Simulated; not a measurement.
# Tl4O2, Hartree-Fock: a self-consistent calculation at fixed positions

Program: an electronic-structure code (development build), plane waves with its own PAW datasets. The cell is strained, with displaced atoms. It was generated, and needn't be a real material.

## Input

Lengths are in Å, energies in eV and positions fractional. Keys for the starting density, mixing and convergence are left out.

```yaml
crystal:
  lattice:
    - [1.770201, 3.105287, 0.020835]
    - [-1.714825, 3.073315, 0.039805]
    - [-0.086511, -1.933938, 12.559824]
  atoms:
    - { symbol: Tl, position: [0.323771, 0.268187, 0.874754] }
    - { symbol: Tl, position: [0.767181, 0.657129, 0.123219] }
    - { symbol: Tl, position: [0.130632, 0.133538, 0.360647] }
    - { symbol: Tl, position: [0.830959, 0.86674, 0.636423] }
    - { symbol: O, position: [0.373453, 0.484182, 0.257069] }
    - { symbol: O, position: [0.57774, 0.541518, 0.73801] }
kpoints:
  mp_grid: { grid: [4, 4, 1], shift: [0, 0, 0] }
magnetization:
  spin_polarized: false
scf:
  occupations: { method: fermi_dirac, width: 0.0344 }
hamiltonian:
  pseudopotentials: { kind: paw }
  xc: hf
basis:
  ecutwfc: 420
```

## Result

The hybrid ran on the mesh above. Its free energy and density were then corrected to a 6×6×2 mesh, by adding the change that a PBE run showed between the two meshes.

- Free energy: -46359.2885 eV per cell, -7726.5481 eV per atom (its zero depends on the PAW datasets)
- Valence electrons: 64
- k-points at the start of the run: 10
- Spin: not polarised

Electrons near each atom are the smooth valence density's integral over a sphere (radii in Å: Tl 1.40, O 0.95). The spheres may overlap, only waves up to 11 Å⁻¹ are summed, and the values aren't ionic charges.

| Atom | Electrons |
|---|---|
| Tl 1 | 11.14 |
| Tl 2 | 11.16 |
| Tl 3 | 11.25 |
| Tl 4 | 11.24 |
| O 5 | 5.72 |
| O 6 | 5.71 |

Long-wave Fourier components of the smooth valence density, as its integral over the cell times exp(-iG·r), in electrons:

| h k l | d, Å | Re | Im |
|---|---|---|---|
| 0 0 1 | 12.578 | 0.73 | -0.04 |
| 0 0 2 | 6.289 | -14.5 | -0.43 |
| 0 0 3 | 4.192 | 4.89 | 0.28 |
| 0 0 4 | 3.144 | -18.9 | -0.33 |
| 1 1 -1 | 3.073 | 1.45 | 1.15 |
| 1 1 0 | 3.058 | -8.83 | 0.70 |
| 1 0 0 | 3.049 | -1.57 | 0.56 |
| 1 0 -1 | 3.019 | -1.90 | 4.42 |
| 0 1 0 | 3.006 | -4.50 | -0.37 |
| 0 1 -1 | 2.965 | -8.12 | -3.01 |
| 1 1 -2 | 2.918 | -11.5 | -1.91 |
| 1 0 1 | 2.910 | -11.2 | -4.67 |
| 0 1 1 | 2.885 | -9.15 | 1.30 |
| 1 1 1 | 2.878 | -14.7 | 0.05 |

This state isn't known to be the ground state.
